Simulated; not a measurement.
# As2F2Nb2, r2SCAN: a self-consistent calculation at fixed positions

Program: an electronic-structure code (development build), plane waves with its own PAW datasets. The cell is a known structure type with other elements put in, at an estimated volume. It was generated, and needn't be a real material.

## Input

Lengths are in Å, energies in eV and positions fractional. Keys for the starting density, mixing and convergence are left out.

```yaml
crystal:
  lattice:
    - [3.35207702, 0.0, 0.0]
    - [0.0, 3.35207702, 0.0]
    - [0.0, 0.0, 7.58528914]
  atoms:
    - { symbol: As, position: [0.25, 0.25, 0.6117] }
    - { symbol: As, position: [0.75, 0.75, 0.3883] }
    - { symbol: F, position: [0.75, 0.25, 0.0] }
    - { symbol: F, position: [0.25, 0.75, 0.0] }
    - { symbol: Nb, position: [0.25, 0.25, 0.2558] }
    - { symbol: Nb, position: [0.75, 0.75, 0.7442] }
kpoints:
  mp_grid: { grid: [5, 5, 3], shift: [0.0, 0.0, 0.0] }
magnetization:
  spin_polarized: false
scf:
  occupations: { method: fermi_dirac }
  lower_state_search: "off"
hamiltonian:
  pseudopotentials: { kind: paw }
  xc: r2scan
basis:
  ecutwfc: 500
```

## Result

- Free energy: -20477.4292 eV per cell, -3412.9049 eV per atom (its zero depends on the PAW datasets)
- Energy extrapolated to zero smearing: -20477.3591 eV per cell
- Valence electrons: 70
- k-points at the start of the run: 12
- Spin: not polarised

Electrons near each atom are the smooth valence density's integral over a sphere (radii in Å: As 1.40, F 0.96, Nb 1.40). The spheres may overlap, only waves up to 11 Å⁻¹ are summed, and the values aren't ionic charges.

| Atom | Electrons |
|---|---|
| As 1 | 14.57 |
| As 2 | 14.57 |
| F 3 | 6.69 |
| F 4 | 6.69 |
| Nb 5 | 11.31 |
| Nb 6 | 11.31 |

Long-wave Fourier components of the smooth valence density, as its integral over the cell times exp(-iG·r), in electrons:

| h k l | d, Å | Re | Im |
|---|---|---|---|
| 0 0 1 | 7.585 | -8.64 | 0.00 |
| 0 0 2 | 3.793 | -0.73 | 0.00 |
| 0 1 1 | 3.066 | -0.52 | 0.00 |
| 0 1 -1 | 3.066 | 0.52 | 0.00 |
| 1 0 1 | 3.066 | -0.52 | 0.00 |
| 1 0 -1 | 3.066 | 0.52 | 0.00 |
| 0 0 3 | 2.528 | 20.8 | 0.00 |
| 0 1 2 | 2.512 | -16.4 | 0.00 |
| 0 1 -2 | 2.512 | 16.4 | 0.00 |
| 1 0 2 | 2.512 | -16.4 | 0.00 |
| 1 0 -2 | 2.512 | 16.4 | 0.00 |
| 1 1 0 | 2.370 | -17.3 | 0.00 |
| 1 -1 0 | 2.370 | 17.3 | 0.00 |
| 1 1 1 | 2.262 | 21.7 | 0.00 |

This state isn't known to be the ground state.
